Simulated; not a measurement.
# HF6Cs2, a composed functional: a self-consistent calculation at fixed positions

Program: an electronic-structure code (development build), plane waves with its own PAW datasets. The cell is a known structure type with other elements put in, at an estimated volume. It was generated, and needn't be a real material.

## Input

Lengths are in Å, energies in eV and positions fractional. Keys for the starting density, mixing and convergence are left out.

```yaml
crystal:
  lattice:
    - [3.017821, 5.227016, 0.0]
    - [-3.017821, 5.227016, 0.0]
    - [0.0, 0.0, 4.751585]
  atoms:
    - { symbol: H, position: [0.0, 0.0, 0.0] }
    - { symbol: F, position: [0.3151, 0.8425, 0.2231] }
    - { symbol: F, position: [0.8424, 0.3151, 0.2231] }
    - { symbol: F, position: [0.8425, 0.8424, 0.2231] }
    - { symbol: F, position: [0.1576, 0.1575, 0.7769] }
    - { symbol: F, position: [0.1575, 0.6849, 0.7769] }
    - { symbol: F, position: [0.6849, 0.1576, 0.7769] }
    - { symbol: Cs, position: [0.3333, 0.3334, 0.2971] }
    - { symbol: Cs, position: [0.6667, 0.6666, 0.7029] }
kpoints:
  mp_grid: { grid: [4, 4, 4], shift: [0.0, 0.0, 0.5] }
magnetization:
  spin_polarized: false
scf:
  occupations: { method: fermi_dirac }
  lower_state_search: "off"
hamiltonian:
  pseudopotentials: { kind: paw }
  xc: { exchange: { slater: 0.25, b88: 0.75 }, correlation: vwn5 }
basis:
  ecutwfc: 420
```

## Result

- Free energy: -16275.6605 eV per cell, -1808.4067 eV per atom (its zero depends on the PAW datasets)
- Energy extrapolated to zero smearing: -16275.3405 eV per cell
- Valence electrons: 61
- k-points at the start of the run: 20
- Spin: not polarised

Electrons near each atom are the smooth valence density's integral over a sphere (radii in Å: H 0.66, F 0.96, Cs 1.40). The spheres may overlap, only waves up to 11 Å⁻¹ are summed, and the values aren't ionic charges.

| Atom | Electrons |
|---|---|
| H 1 | 0.25 |
| F 2 | 6.48 |
| F 3 | 6.48 |
| F 4 | 6.48 |
| F 5 | 6.48 |
| F 6 | 6.48 |
| F 7 | 6.48 |
| Cs 8 | 6.68 |
| Cs 9 | 6.68 |

Long-wave Fourier components of the smooth valence density, as its integral over the cell times exp(-iG·r), in electrons:

| h k l | d, Å | Re | Im |
|---|---|---|---|
| 0 1 0 | 5.227 | 3.77 | 0.00 |
| 1 1 0 | 5.227 | 3.77 | 0.00 |
| 1 0 0 | 5.227 | 3.77 | 0.00 |
| 0 0 1 | 4.752 | 3.77 | 0.00 |
| 0 1 1 | 3.516 | 5.05 | 0.00 |
| 0 1 -1 | 3.516 | 0.80 | 0.00 |
| 1 1 1 | 3.516 | 0.80 | 0.00 |
| 1 1 -1 | 3.516 | 5.05 | 0.00 |
| 1 0 1 | 3.516 | 5.05 | 0.00 |
| 1 0 -1 | 3.516 | 0.80 | 0.00 |
| 1 2 0 | 3.018 | -4.10 | -0.01 |
| 1 -1 0 | 3.018 | -4.10 | -0.01 |
| 2 1 0 | 3.018 | -4.10 | 0.01 |
| 0 2 0 | 2.614 | -16.6 | 0.00 |

This state isn't known to be the ground state.
